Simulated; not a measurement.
# SnCs2I6, PBE: a self-consistent calculation at fixed positions

Program: an electronic-structure code (development build), plane waves with its own PAW datasets. The cell is a known structure type with other elements put in, then strained and with its atoms displaced. It was generated, and needn't be a real material.

## Input

Lengths are in Å, energies in eV and positions fractional. Keys for the starting density, mixing and convergence are left out.

```yaml
crystal:
  lattice:
    - [-0.147508, 5.785702, 5.926146]
    - [5.711913, 0.001118, 5.77752]
    - [5.760744, 5.685906, -0.047713]
  atoms:
    - { symbol: Sn, position: [0.008787, 0.989054, 0.992851] }
    - { symbol: Cs, position: [0.266374, 0.254481, 0.221478] }
    - { symbol: Cs, position: [0.766608, 0.731123, 0.757311] }
    - { symbol: I, position: [0.758967, 0.242903, 0.240711] }
    - { symbol: I, position: [0.239266, 0.746539, 0.270444] }
    - { symbol: I, position: [0.243464, 0.764683, 0.744017] }
    - { symbol: I, position: [0.738741, 0.239636, 0.759159] }
    - { symbol: I, position: [0.224555, 0.275137, 0.75475] }
    - { symbol: I, position: [0.777, 0.739671, 0.227711] }
kpoints:
  mp_grid: { grid: [3, 3, 3], shift: [0.5, 0.0, 0.5] }
magnetization:
  spin_polarized: false
scf:
  occupations: { method: fermi_dirac, width: 0.1272 }
  lower_state_search: "off"
hamiltonian:
  pseudopotentials: { kind: paw }
  xc: pbe
basis:
  ecutwfc: 420
```

## Result

- Free energy: -62451.2285 eV per cell, -6939.0254 eV per atom (its zero depends on the PAW datasets)
- Energy extrapolated to zero smearing: -62451.1992 eV per cell
- Valence electrons: 134
- k-points at the start of the run: 14
- Spin: not polarised

Electrons near each atom are the smooth valence density's integral over a sphere (radii in Å: Sn 1.40, Cs 1.40, I 1.40). The spheres may overlap, only waves up to 11 Å⁻¹ are summed, and the values aren't ionic charges.

| Atom | Electrons |
|---|---|
| Sn 1 | 12.11 |
| Cs 2 | 6.68 |
| Cs 3 | 6.68 |
| I 4 | 15.09 |
| I 5 | 15.09 |
| I 6 | 15.12 |
| I 7 | 15.10 |
| I 8 | 15.09 |
| I 9 | 15.11 |

Long-wave Fourier components of the smooth valence density, as its integral over the cell times exp(-iG·r), in electrons:

| h k l | d, Å | Re | Im |
|---|---|---|---|
| 1 0 0 | 6.856 | 18.7 | -0.65 |
| 0 0 1 | 6.700 | 15.5 | 0.87 |
| 1 1 1 | 6.629 | 9.73 | 0.63 |
| 0 1 0 | 6.629 | 10.4 | 0.85 |
| 1 1 0 | 5.873 | 27.8 | 4.78 |
| 0 1 1 | 5.807 | 27.4 | -2.00 |
| 1 0 1 | 5.734 | 27.7 | 3.66 |
| 1 0 -1 | 4.200 | -5.38 | 4.33 |
| 2 1 1 | 4.138 | -5.49 | -2.89 |
| 1 -1 0 | 4.114 | -6.77 | -2.73 |
| 0 1 -1 | 4.068 | -5.76 | -2.62 |
| 1 2 1 | 4.062 | -5.68 | 4.59 |
| 1 1 2 | 4.047 | -6.00 | 3.41 |
| 2 1 0 | 3.586 | 4.84 | -0.30 |

This state isn't known to be the ground state.
